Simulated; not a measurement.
# Ir2Pd4, a composed functional: a self-consistent calculation at fixed positions

Program: an electronic-structure code (development build), plane waves with its own PAW datasets. The cell is a known structure type with other elements put in, at an estimated volume. It was generated, and needn't be a real material.

## Input

Lengths are in Å, energies in eV and positions fractional. Keys for the starting density, mixing and convergence are left out.

```yaml
crystal:
  lattice:
    - [0.0, 3.42927746, 3.42927746]
    - [3.42927746, 0.0, 3.42927746]
    - [3.42927746, 3.42927746, 0.0]
  atoms:
    - { symbol: Ir, position: [0.0, 0.0, 0.0] }
    - { symbol: Ir, position: [0.25, 0.25, 0.25] }
    - { symbol: Pd, position: [0.625, 0.625, 0.625] }
    - { symbol: Pd, position: [0.125, 0.625, 0.625] }
    - { symbol: Pd, position: [0.625, 0.625, 0.125] }
    - { symbol: Pd, position: [0.625, 0.125, 0.625] }
kpoints:
  mp_grid: { grid: [5, 5, 5], shift: [0.0, 0.0, 0.0] }
magnetization:
  spin_polarized: false
scf:
  occupations: { method: fermi_dirac, width: 0.0392 }
  lower_state_search: "off"
hamiltonian:
  pseudopotentials: { kind: paw }
  xc: { exchange: r2scan, correlation: pbe }
basis:
  ecutwfc: 500
```

## Result

- Free energy: -51829.9153 eV per cell, -8638.3192 eV per atom (its zero depends on the PAW datasets)
- Energy extrapolated to zero smearing: -51829.8886 eV per cell
- Valence electrons: 106
- k-points at the start of the run: 10
- Spin: not polarised

Electrons near each atom are the smooth valence density's integral over a sphere (radii in Å: Ir 1.40, Pd 1.40). The spheres may overlap, only waves up to 11 Å⁻¹ are summed, and the values aren't ionic charges.

| Atom | Electrons |
|---|---|
| Ir 1 | 15.85 |
| Ir 2 | 15.85 |
| Pd 3 | 18.02 |
| Pd 4 | 18.02 |
| Pd 5 | 18.02 |
| Pd 6 | 18.02 |

Long-wave Fourier components of the smooth valence density, as its integral over the cell times exp(-iG·r), in electrons:

| h k l | d, Å | Re | Im |
|---|---|---|---|
| 0 0 1 | 3.960 | -7.24 | 7.24 |
| 0 1 0 | 3.960 | -7.24 | 7.24 |
| 1 0 0 | 3.960 | -7.24 | 7.24 |
| 1 1 1 | 3.960 | -7.24 | -7.24 |
| 0 1 -1 | 2.425 | 15.5 | 0.00 |
| 1 0 -1 | 2.425 | 15.5 | 0.00 |
| 1 1 2 | 2.425 | 15.5 | 0.00 |
| 1 2 1 | 2.425 | 15.5 | 0.00 |
| 1 -1 0 | 2.425 | 15.5 | 0.00 |
| 2 1 1 | 2.425 | 15.5 | 0.00 |
| 0 1 2 | 2.068 | 17.0 | 17.0 |
| 0 2 1 | 2.068 | 17.0 | 17.0 |
| 1 0 2 | 2.068 | 17.0 | 17.0 |
| 1 1 -1 | 2.068 | 17.0 | -17.0 |

This state isn't known to be the ground state.
